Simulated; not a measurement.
# Dy2NI, a composed functional +U: a self-consistent calculation at fixed positions

Program: an electronic-structure code (development build), plane waves with its own PAW datasets. The cell is a known structure type with other elements put in, then strained and with its atoms displaced. It was generated, and needn't be a real material.

## Input

Lengths are in Å, energies in eV and positions fractional. Keys for the starting density, mixing and convergence are left out.

```yaml
crystal:
  lattice:
    - [4.003893, -4.8e-05, 0.024558]
    - [-2.001988, 3.47292, -0.030159]
    - [0.045487, -2.353479, 7.463161]
  atoms:
    - { symbol: Dy, position: [0.220992, 0.520348, 0.705817] }
    - { symbol: Dy, position: [0.873913, 0.546178, 0.322882] }
    - { symbol: "N", position: [0.516078, 0.029524, 0.527918] }
    - { symbol: I, position: [0.992753, 0.96527, 0.986369] }
kpoints:
  mp_grid: { grid: [5, 5, 3], shift: [0.5, 0.5, 0.0] }
magnetization:
  spin_polarized: false
scf:
  occupations: { method: fermi_dirac, width: 0.0117 }
hamiltonian:
  pseudopotentials: { kind: paw }
  xc: { exchange: r2scan, correlation: pbe }
  hubbard:
    projectors: all-electron-ortho-atomic
    sites: [{ species: Dy, l: f, u: 4.27, j: 0.47 }]
basis:
  ecutwfc: 500
```

## Result

- Free energy: -29138.5387 eV per cell, -7284.6347 eV per atom (its zero depends on the PAW datasets)
- Energy extrapolated to zero smearing: -29138.5383 eV per cell
- Valence electrons: 62
- k-points at the start of the run: 38
- Spin: not polarised

Electrons near each atom are the smooth valence density's integral over a sphere (radii in Å: Dy 1.40, N 1.02, I 1.40). The spheres may overlap, only waves up to 11 Å⁻¹ are summed, and the values aren't ionic charges.

| Atom | Electrons |
|---|---|
| Dy 1 | 17.91 |
| Dy 2 | 17.87 |
| N 3 | 4.62 |
| I 4 | 15.25 |

Eigenvalues of the Hubbard occupation matrices (for one spin):

- Dy 1 4f: 0.01 0.01 0.93 0.99 0.99 1.00 1.00
- Dy 2 4f: 0.00 0.00 0.98 0.98 0.99 1.00 1.00

Long-wave Fourier components of the smooth valence density, as its integral over the cell times exp(-iG·r), in electrons:

| h k l | d, Å | Re | Im |
|---|---|---|---|
| 0 0 1 | 7.450 | -2.54 | 3.39 |
| 0 0 2 | 3.725 | -5.51 | 4.51 |
| 0 1 -1 | 3.437 | 15.0 | 0.60 |
| 1 0 0 | 3.431 | 19.6 | -2.85 |
| 1 -1 0 | 3.419 | -3.64 | -1.31 |
| 1 -1 1 | 3.328 | -4.54 | 2.21 |
| 1 0 -1 | 3.308 | -11.7 | 5.44 |
| 0 1 0 | 3.307 | -12.1 | 7.33 |
| 0 1 -2 | 2.963 | 33.6 | 0.48 |
| 1 0 1 | 2.954 | 28.8 | -6.01 |
| 1 -1 -1 | 2.926 | 37.9 | -1.61 |
| 1 -1 2 | 2.761 | 27.4 | -4.98 |
| 1 0 -2 | 2.733 | 12.1 | -2.69 |
| 0 1 1 | 2.729 | 15.7 | 0.88 |

A later search on this cell and these settings reached a state 1.0 meV per atom lower, so the state above isn't the ground state.
